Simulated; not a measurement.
# Ga4Ca, HSE06 with spin-orbit coupling: a self-consistent calculation at fixed positions

Program: an electronic-structure code (development build), plane waves with its own PAW datasets. The cell is a known structure type with other elements put in, at an estimated volume. It was generated, and needn't be a real material.

## Input

Lengths are in Å, energies in eV and positions fractional. Keys for the starting density, mixing and convergence are left out.

```yaml
crystal:
  lattice:
    - [0.0, 4.376146, 0.0]
    - [4.376146, 0.0, 0.0]
    - [2.188073, 2.188073, -5.187077]
  atoms:
    - { symbol: Ga, position: [0.75, 0.25, 0.5] }
    - { symbol: Ga, position: [0.25, 0.75, 0.5] }
    - { symbol: Ga, position: [0.377, 0.377, 0.246] }
    - { symbol: Ga, position: [0.623, 0.623, 0.754] }
    - { symbol: Ca, position: [0.0, 0.0, 0.0] }
kpoints:
  mp_grid: { grid: [3, 3, 2], shift: [0, 0, 0] }
magnetization:
  noncollinear: true
  spin_orbit: true
scf:
  occupations: { method: fermi_dirac }
hamiltonian:
  pseudopotentials: { kind: paw_fr }
  xc: hse06
basis:
  ecutwfc: 420
```

## Result

The hybrid ran on the mesh above. Its free energy and density were then corrected to a 5×5×4 mesh, by adding the change that a PBE run showed between the two meshes.

- Free energy: -16950.7590 eV per cell, -3390.1518 eV per atom (its zero depends on the PAW datasets)
- Valence electrons: 62
- k-points at the start of the run: 8
- Spin: spinor wavefunctions, with every site's spin moment under 0.01 μB

Electrons near each atom are the smooth valence density's integral over a sphere (radii in Å: Ga 1.40, Ca 1.40). The spheres may overlap, only waves up to 11 Å⁻¹ are summed, and the values aren't ionic charges.

| Atom | Electrons |
|---|---|
| Ga 1 | 12.13 |
| Ga 2 | 12.13 |
| Ga 3 | 12.20 |
| Ga 4 | 12.20 |
| Ca 5 | 8.31 |

Long-wave Fourier components of the smooth valence density, as its integral over the cell times exp(-iG·r), in electrons:

| h k l | d, Å | Re | Im |
|---|---|---|---|
| 0 0 1 | 5.187 | -14.2 | 0.00 |
| 0 1 0 | 4.032 | -8.14 | 0.00 |
| 0 1 1 | 4.032 | -8.14 | 0.00 |
| 1 0 0 | 4.032 | -8.14 | 0.00 |
| 1 0 1 | 4.032 | -8.14 | 0.00 |
| 1 1 1 | 3.094 | 5.63 | 0.00 |
| 1 -1 0 | 3.094 | 5.63 | 0.00 |
| 0 1 2 | 2.713 | 16.7 | 0.00 |
| 0 1 -1 | 2.713 | 16.8 | 0.00 |
| 1 0 2 | 2.713 | 16.7 | 0.00 |
| 1 0 -1 | 2.713 | 16.8 | 0.00 |
| 1 1 0 | 2.658 | 22.3 | 0.00 |
| 1 -1 1 | 2.658 | 22.3 | 0.00 |
| 1 -1 -1 | 2.658 | 22.3 | 0.00 |

This state isn't known to be the ground state.
